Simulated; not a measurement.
# O7Sn2Ge3, a composed functional: a self-consistent calculation at fixed positions

Program: an electronic-structure code (development build), plane waves with its own PAW datasets. The cell is a crystal's, with a point defect. It was generated, and needn't be a real material.

## Input

Lengths are in Å, energies in eV and positions fractional. Keys for the starting density, mixing and convergence are left out.

```yaml
crystal:
  lattice:
    - [-3.406929, -0.03509, 4.477212]
    - [1.009681, -4.899934, 0.004006]
    - [3.365122, 0.018931, 4.445617]
  atoms:
    - { symbol: O, position: [0.998992, 0.99477, 0.003065] }
    - { symbol: O, position: [0.59705, 0.787584, 0.411922] }
    - { symbol: O, position: [0.411735, 0.22054, 0.588616] }
    - { symbol: O, position: [0.922681, 0.287253, 0.40561] }
    - { symbol: O, position: [0.40286, 0.711207, 0.933767] }
    - { symbol: O, position: [0.075722, 0.718823, 0.596561] }
    - { symbol: O, position: [0.594841, 0.279077, 0.07391] }
    - { symbol: Sn, position: [0.29711, 0.499651, 0.310373] }
    - { symbol: Sn, position: [0.695988, 0.491325, 0.695628] }
    - { symbol: Ge, position: [0.766984, 0.09011, 0.228126] }
    - { symbol: Ge, position: [0.233023, 0.905603, 0.769267] }
    - { symbol: Ge, position: [0.180817, 0.422824, 0.896369] }
kpoints:
  mp_grid: { grid: [4, 4, 4], shift: [0.5, 0.5, 0.0] }
magnetization:
  spin_polarized: false
scf:
  occupations: { method: cold, width: 0.1699 }
  lower_state_search: "off"
hamiltonian:
  pseudopotentials: { kind: paw }
  xc: { exchange: r2scan, correlation: pbesol }
basis:
  ecutwfc: 500
```

## Result

- Free energy: -29001.0976 eV per cell, -2416.7581 eV per atom (its zero depends on the PAW datasets)
- Energy extrapolated to zero smearing: -29001.0991 eV per cell
- Valence electrons: 112
- k-points at the start of the run: 32
- Spin: not polarised

Electrons near each atom are the smooth valence density's integral over a sphere (radii in Å: O 0.95, Sn 1.40, Ge 1.40). The spheres may overlap, only waves up to 11 Å⁻¹ are summed, and the values aren't ionic charges.

| Atom | Electrons |
|---|---|
| O 1 | 6.00 |
| O 2 | 5.82 |
| O 3 | 5.82 |
| O 4 | 5.82 |
| O 5 | 5.93 |
| O 6 | 5.83 |
| O 7 | 5.84 |
| Sn 8 | 12.40 |
| Sn 9 | 12.37 |
| Ge 10 | 15.11 |
| Ge 11 | 15.04 |
| Ge 12 | 13.49 |

Long-wave Fourier components of the smooth valence density, as its integral over the cell times exp(-iG·r), in electrons:

| h k l | d, Å | Re | Im |
|---|---|---|---|
| 1 0 0 | 5.354 | -2.37 | -10.7 |
| 0 0 1 | 5.304 | 1.74 | 7.08 |
| 0 1 0 | 4.908 | -9.77 | -5.86 |
| 1 0 1 | 4.461 | 21.9 | -5.47 |
| 1 -1 0 | 3.933 | -5.30 | 10.8 |
| 0 1 1 | 3.922 | -8.29 | -10.1 |
| 1 1 0 | 3.368 | 17.9 | 7.37 |
| 0 1 -1 | 3.349 | 16.0 | 2.31 |
| 1 0 -1 | 3.322 | -14.1 | -9.51 |
| 1 1 1 | 3.307 | 28.8 | 1.19 |
| 1 -1 1 | 3.295 | 33.1 | 8.02 |
| 1 -1 -1 | 3.038 | -29.5 | 7.62 |
| 2 0 1 | 2.725 | 10.2 | -8.29 |
| 1 0 2 | 2.705 | 19.7 | 1.55 |

This state isn't known to be the ground state.
